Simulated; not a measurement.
# P8Pa6, r2SCAN: a self-consistent calculation at fixed positions

Program: an electronic-structure code (development build), plane waves with its own PAW datasets. The cell is strained, with displaced atoms. It was generated, and needn't be a real material.

## Input

Lengths are in Å, energies in eV and positions fractional. Keys for the starting density, mixing and convergence are left out.

```yaml
crystal:
  lattice:
    - [-4.120957, 4.4108, 4.190473]
    - [4.175412, -4.206753, 4.040881]
    - [3.850362, 3.936158, -3.986425]
  atoms:
    - { symbol: P, position: [0.156255, 0.145986, 0.143025] }
    - { symbol: P, position: [0.850073, 0.505948, 0.01068] }
    - { symbol: P, position: [0.512033, 0.001665, 0.341781] }
    - { symbol: P, position: [0.018062, 0.823469, 0.511169] }
    - { symbol: P, position: [0.326167, 0.489298, 0.999076] }
    - { symbol: P, position: [0.662288, 0.659514, 0.684339] }
    - { symbol: P, position: [0.999498, 0.330418, 0.500367] }
    - { symbol: P, position: [0.488966, 0.983478, 0.822891] }
    - { symbol: Pa, position: [0.242768, 0.625817, 0.374198] }
    - { symbol: Pa, position: [0.382809, 0.258152, 0.630329] }
    - { symbol: Pa, position: [0.740187, 0.86939, 0.122097] }
    - { symbol: Pa, position: [0.127868, 0.766492, 0.892813] }
    - { symbol: Pa, position: [0.645621, 0.383716, 0.255031] }
    - { symbol: Pa, position: [0.867988, 0.124194, 0.764305] }
kpoints:
  mp_grid: { grid: [3, 3, 3], shift: [0.0, 0.0, 0.0] }
magnetization:
  spin_polarized: false
scf:
  occupations: { method: tetrahedron }
  lower_state_search: "off"
hamiltonian:
  pseudopotentials: { kind: paw }
  xc: r2scan
basis:
  ecutwfc: 500
```

## Result

- Free energy: -88036.1512 eV per cell, -6288.2965 eV per atom (its zero depends on the PAW datasets)
- Valence electrons: 118
- k-points at the start of the run: 14
- Spin: not polarised

Electrons near each atom are the smooth valence density's integral over a sphere (radii in Å: P 1.39, Pa 1.40). The spheres may overlap, only waves up to 11 Å⁻¹ are summed, and the values aren't ionic charges.

| Atom | Electrons |
|---|---|
| P 1 | 4.92 |
| P 2 | 4.95 |
| P 3 | 4.88 |
| P 4 | 4.89 |
| P 5 | 4.82 |
| P 6 | 4.94 |
| P 7 | 4.80 |
| P 8 | 4.92 |
| Pa 9 | 9.82 |
| Pa 10 | 9.74 |
| Pa 11 | 9.79 |
| Pa 12 | 9.83 |
| Pa 13 | 9.74 |
| Pa 14 | 9.77 |

Long-wave Fourier components of the smooth valence density, as the integral over the cell of the density times exp(-iG·r), in electrons:

| h k l | d, Å | Re | Im |
|---|---|---|---|
| 1 0 0 | 6.002 | 0.67 | 0.71 |
| 1 -1 0 | 5.975 | -1.76 | -0.81 |
| 0 1 0 | 5.785 | 0.07 | 1.19 |
| 0 1 -1 | 5.710 | 0.67 | -0.62 |
| 1 0 -1 | 5.694 | 0.84 | 1.84 |
| 0 0 1 | 5.590 | 2.13 | 0.28 |
| 1 -1 1 | 4.163 | 1.43 | 2.49 |
| 1 1 -1 | 4.112 | 0.99 | -1.66 |
| 1 -1 -1 | 4.006 | 1.69 | -1.39 |
| 2 -1 0 | 3.500 | -6.00 | 10.5 |
| 2 0 -1 | 3.426 | 5.22 | -12.8 |
| 1 -2 1 | 3.400 | -3.83 | -14.0 |
| 2 -1 -1 | 3.390 | -4.66 | 11.7 |
| 1 1 0 | 3.385 | 4.96 | 10.6 |

This state isn't known to be the ground state.
